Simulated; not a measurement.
# Fe2Li2N2, PBE +U: a self-consistent calculation at fixed positions

Program: an electronic-structure code (development build), plane waves with its own PAW datasets. The cell is a known structure type with other elements put in, at an estimated volume. It was generated, and needn't be a real material.

## Input

Lengths are in Å, energies in eV and positions fractional. Keys for the starting density, mixing and convergence are left out.

```yaml
crystal:
  lattice:
    - [1.37329636, 2.3786159, 0.0]
    - [-1.37329636, 2.3786159, 0.0]
    - [0.0, 0.0, 8.98205161]
  symmetry: { detect: false, time_reversal: true }
  atoms:
    - { symbol: Fe, position: [0.0, 0.0, 4.0e-05], spin: 4.0 }
    - { symbol: Fe, position: [0.0, 0.0, 0.50004], spin: 4.0 }
    - { symbol: Li, position: [0.3333, 0.3334, 0.2466] }
    - { symbol: Li, position: [0.6666, 0.6667, 0.7466] }
    - { symbol: "N", position: [0.6667, 0.6666, 0.098] }
    - { symbol: "N", position: [0.3334, 0.3333, 0.598] }
kpoints:
  mp_grid: { grid: [7, 7, 2], shift: [0.0, 0.0, 0.5] }
magnetization:
  spin_polarized: true
scf:
  occupations: { method: cold, width: 0.0246 }
  lower_state_search: standard
hamiltonian:
  pseudopotentials: { kind: paw }
  xc: pbe
  hubbard:
    projectors: all-electron-ortho-atomic
    sites: [{ species: Fe, l: d, u_eff: 6.29 }]
basis:
  ecutwfc: 420
```

## Result

- Free energy: -10130.1244 eV per cell, -1688.3541 eV per atom (its zero depends on the PAW datasets)
- Energy extrapolated to zero smearing: -10130.1242 eV per cell
- Valence electrons: 48
- k-points at the start of the run: 49
- Spin: collinear
- Total spin moment of the cell: about 4.7 μB

Electrons near each atom are the smooth valence density's integral over a sphere (radii in Å: Fe 1.40, Li 1.40, N 1.02). The spheres may overlap, only waves up to 11 Å⁻¹ are summed, and the values aren't ionic charges. The spin moments are the program's own, from other spheres that don't overlap.

| Atom | Electrons | Spin moment, μB |
|---|---|---|
| Fe 1 | 16.86 | 2.26 |
| Fe 2 | 16.86 | 2.26 |
| Li 3 | 3.34 | -0.01 |
| Li 4 | 3.34 | -0.01 |
| N 5 | 5.13 | -0.15 |
| N 6 | 5.13 | -0.15 |

Long-wave Fourier components of the smooth valence density, as its integral over the cell times exp(-iG·r), in electrons:

| h k l | d, Å | Re | Im |
|---|---|---|---|
| 0 0 2 | 4.491 | 25.2 | -8.19 |
| 0 1 0 | 2.379 | 15.2 | 0.00 |
| 1 0 0 | 2.379 | 15.2 | 0.00 |
| 1 1 0 | 2.379 | 15.2 | 0.00 |
| 0 1 1 | 2.299 | -0.13 | 3.55 |
| 0 1 -1 | 2.299 | 0.13 | 3.54 |
| 1 0 1 | 2.299 | -0.13 | 3.54 |
| 1 0 -1 | 2.299 | 0.13 | 3.55 |
| 1 1 1 | 2.299 | 0.13 | -3.55 |
| 1 1 -1 | 2.299 | -0.13 | -3.55 |
| 0 0 4 | 2.245 | 17.7 | -2.79 |
| 0 1 2 | 2.102 | 18.4 | 2.15 |
| 0 1 -2 | 2.102 | 18.4 | -2.15 |
| 1 0 2 | 2.102 | 18.4 | 2.15 |

This state isn't known to be the ground state.
